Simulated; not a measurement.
# Tm2As4Mn2, PBE: a self-consistent calculation at fixed positions

Program: an electronic-structure code (development build), plane waves with its own PAW datasets. The cell is a known structure type with other elements put in, at an estimated volume. It was generated, and needn't be a real material.

## Input

Lengths are in Å, energies in eV and positions fractional. Keys for the starting density, mixing and convergence are left out.

```yaml
crystal:
  lattice:
    - [3.90246374, 0.0, 0.0]
    - [0.0, 3.90246374, 0.0]
    - [0.0, 0.0, 9.89381045]
  atoms:
    - { symbol: Tm, position: [0.25, 0.25, 0.23753], spin: 2.0 }
    - { symbol: Tm, position: [0.75, 0.75, 0.76247], spin: -2.0 }
    - { symbol: As, position: [0.75, 0.25, 0.0], spin: 0.0 }
    - { symbol: As, position: [0.25, 0.75, 0.0], spin: 0.0 }
    - { symbol: As, position: [0.75, 0.75, 0.33898], spin: 0.0 }
    - { symbol: As, position: [0.25, 0.25, 0.66102], spin: 0.0 }
    - { symbol: Mn, position: [0.75, 0.25, 0.5], spin: 4.5 }
    - { symbol: Mn, position: [0.25, 0.75, 0.5], spin: -4.5 }
kpoints:
  mp_grid: { grid: [5, 5, 2], shift: [0.0, 0.0, 0.5] }
magnetization:
  spin_polarized: true
scf:
  occupations: { method: fermi_dirac }
hamiltonian:
  pseudopotentials: { kind: paw }
  xc: pbe
basis:
  ecutwfc: 420
```

## Result

- Free energy: -53051.3789 eV per cell, -6631.4224 eV per atom (its zero depends on the PAW datasets)
- Energy extrapolated to zero smearing: -53051.1188 eV per cell
- Valence electrons: 136
- k-points at the start of the run: 9
- Spin: collinear
- Total spin moment of the cell: about 0.0 μB

Electrons near each atom are the smooth valence density's integral over a sphere (radii in Å: Tm 1.40, As 1.40, Mn 1.40). The spheres may overlap, only waves up to 11 Å⁻¹ are summed, and the values aren't ionic charges. The spin moments are the program's own, from other spheres that don't overlap.

| Atom | Electrons | Spin moment, μB |
|---|---|---|
| Tm 1 | 20.90 | 1.38 |
| Tm 2 | 20.90 | -1.38 |
| As 3 | 14.04 | -0.01 |
| As 4 | 14.04 | 0.01 |
| As 5 | 14.34 | 0.00 |
| As 6 | 14.34 | 0.00 |
| Mn 7 | 14.54 | 2.95 |
| Mn 8 | 14.54 | -2.95 |

Long-wave Fourier components of the smooth valence density, as its integral over the cell times exp(-iG·r), in electrons:

| h k l | d, Å | Re | Im |
|---|---|---|---|
| 0 0 1 | 9.894 | -11.9 | 0.00 |
| 0 0 2 | 4.947 | 1.59 | 0.00 |
| 0 1 1 | 3.630 | -15.5 | 0.00 |
| 0 1 -1 | 3.630 | 15.5 | 0.00 |
| 1 0 1 | 3.630 | -15.5 | 0.00 |
| 1 0 -1 | 3.630 | 15.5 | 0.00 |
| 0 0 3 | 3.298 | 12.7 | 0.00 |
| 0 1 2 | 3.064 | -23.3 | 0.00 |
| 0 1 -2 | 3.064 | 23.3 | 0.00 |
| 1 0 2 | 3.064 | -23.3 | 0.00 |
| 1 0 -2 | 3.064 | 23.3 | 0.00 |
| 1 1 0 | 2.760 | -10.3 | 0.00 |
| 1 -1 0 | 2.760 | 10.3 | 0.00 |
| 1 1 1 | 2.658 | 6.85 | 0.00 |

This state isn't known to be the ground state. An open f shell has many self-consistent states, and a run often ends in a higher one.
